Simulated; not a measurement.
# PbO2H, LC-ωPBE: a self-consistent calculation at fixed positions

Program: an electronic-structure code (development build), plane waves with its own PAW datasets. The system is an isolated atom, molecule or cluster in a periodic box.

## Input

Lengths are in Å, energies in eV and positions fractional. Keys for the starting density, mixing and convergence are left out.

```yaml
crystal:
  lattice:
    - [16.436466, 0.0, 0.0]
    - [0.0, 16.436466, 0.0]
    - [0.0, 0.0, 16.436466]
  atoms:
    - { symbol: Pb, position: [0.5, 0.5, 0.5] }
    - { symbol: O, position: [0.35831829, 0.5, 0.472625598] }
    - { symbol: H, position: [0.322122232, 0.5, 0.518595084] }
    - { symbol: O, position: [0.467131282, 0.624357636, 0.425924503] }
kpoints:
  mp_grid: { grid: [1, 1, 1], shift: [0, 0, 0] }
magnetization:
  spin_polarized: true
scf:
  occupations: { method: fermi_dirac, width: 0.0311 }
hamiltonian:
  pseudopotentials: { kind: paw }
  xc: lc_wpbe
basis:
  ecutwfc: 420
```

## Result

- Free energy: -13042.3113 eV per cell, -3260.5778 eV per atom (its zero depends on the PAW datasets)
- Valence electrons: 27
- k-points at the start of the run: 1
- Spin: collinear
- Total spin moment of the cell: about 1.0 μB

Electrons near each atom are the smooth valence density's integral over a sphere (radii in Å: Pb 1.40, O 0.95, H 0.66). The spheres may overlap, only waves up to 11 Å⁻¹ are summed, and the values aren't ionic charges. The spin moments are the program's own, from other spheres that don't overlap.

| Atom | Electrons | Spin moment, μB |
|---|---|---|
| Pb 1 | 11.72 | -0.01 |
| O 2 | 5.74 | 0.01 |
| H 3 | 1.07 | 0.00 |
| O 4 | 5.26 | 0.97 |

Long-wave Fourier components of the smooth valence density, as its integral over the cell times exp(-iG·r), in electrons:

| h k l | d, Å | Re | Im |
|---|---|---|---|
| 0 0 1 | 16.436 | -25.8 | -3.88 |
| 0 1 0 | 16.436 | -24.7 | 4.45 |
| 1 0 0 | 16.436 | -23.5 | -7.05 |
| 0 1 1 | 11.622 | 25.7 | -0.91 |
| 0 1 -1 | 11.622 | 21.7 | -6.93 |
| 1 0 1 | 11.622 | 21.0 | 10.1 |
| 1 0 -1 | 11.622 | 23.8 | 3.34 |
| 1 1 0 | 11.622 | 22.2 | 2.26 |
| 1 -1 0 | 11.622 | 20.4 | 10.9 |
| 1 1 1 | 9.490 | -22.0 | -5.47 |
| 1 1 -1 | 9.490 | -20.5 | 0.45 |
| 1 -1 1 | 9.490 | -16.5 | -12.3 |
| 1 -1 -1 | 9.490 | -22.8 | -7.94 |
| 0 0 2 | 8.218 | 22.4 | 6.81 |

This state isn't known to be the ground state.
